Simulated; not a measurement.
# F6AsK, PBE: a self-consistent calculation at fixed positions

Program: an electronic-structure code (development build), plane waves with its own PAW datasets. The cell matches entry 2310854 of the Crystallography Open Database, at 1.032 times its volume per atom.

## Input

Lengths are in Å, energies in eV and positions fractional. Keys for the starting density, mixing and convergence are left out.

```yaml
crystal:
  lattice:
    - [3.715157, 2.144947, 2.437359]
    - [-3.715157, 2.144947, 2.437359]
    - [0.0, -4.289895, 2.437359]
  atoms:
    - { symbol: F, position: [0.269, 0.269, 0.918] }
    - { symbol: F, position: [0.918, 0.269, 0.269] }
    - { symbol: F, position: [0.269, 0.918, 0.269] }
    - { symbol: F, position: [0.731, 0.731, 0.082] }
    - { symbol: F, position: [0.082, 0.731, 0.731] }
    - { symbol: F, position: [0.731, 0.082, 0.731] }
    - { symbol: As, position: [0.0, 0.0, 0.0] }
    - { symbol: K, position: [0.5, 0.5, 0.5] }
kpoints:
  mp_grid: { grid: [4, 4, 4], shift: [0.0, 0.0, 0.0] }
magnetization:
  spin_polarized: false
scf:
  occupations: { method: gaussian, width: 0.0863 }
  lower_state_search: "off"
hamiltonian:
  pseudopotentials: { kind: paw }
  xc: pbe
basis:
  ecutwfc: 420
```

## Result

- Free energy: -11246.0245 eV per cell, -1405.7531 eV per atom (its zero depends on the PAW datasets)
- Energy extrapolated to zero smearing: -11246.0245 eV per cell
- Valence electrons: 66
- k-points at the start of the run: 13
- Spin: not polarised

Electrons near each atom are the smooth valence density's integral over a sphere (radii in Å: F 0.96, As 1.40, K 1.40). The spheres may overlap, only waves up to 11 Å⁻¹ are summed, and the values aren't ionic charges.

| Atom | Electrons |
|---|---|
| F 1 | 6.66 |
| F 2 | 6.66 |
| F 3 | 6.66 |
| F 4 | 6.66 |
| F 5 | 6.66 |
| F 6 | 6.66 |
| As 7 | 15.26 |
| K 8 | 7.81 |

Long-wave Fourier components of the smooth valence density, as its integral over the cell times exp(-iG·r), in electrons:

| h k l | d, Å | Re | Im |
|---|---|---|---|
| 0 0 1 | 4.831 | 13.3 | 0.00 |
| 0 1 0 | 4.831 | 13.3 | 0.00 |
| 1 0 0 | 4.831 | 13.3 | 0.00 |
| 0 1 -1 | 3.715 | 14.5 | 0.00 |
| 1 0 -1 | 3.715 | 14.5 | 0.00 |
| 1 -1 0 | 3.715 | 14.5 | 0.00 |
| 1 0 1 | 3.179 | 13.0 | 0.00 |
| 0 1 1 | 3.179 | 13.0 | 0.00 |
| 1 1 0 | 3.179 | 13.0 | 0.00 |
| 1 1 -1 | 2.945 | 15.4 | 0.00 |
| 1 -1 1 | 2.945 | 15.4 | 0.00 |
| 1 -1 -1 | 2.945 | 15.4 | 0.00 |
| 1 1 1 | 2.437 | -23.1 | 0.00 |
| 0 0 2 | 2.415 | -1.18 | 0.00 |

This state isn't known to be the ground state.
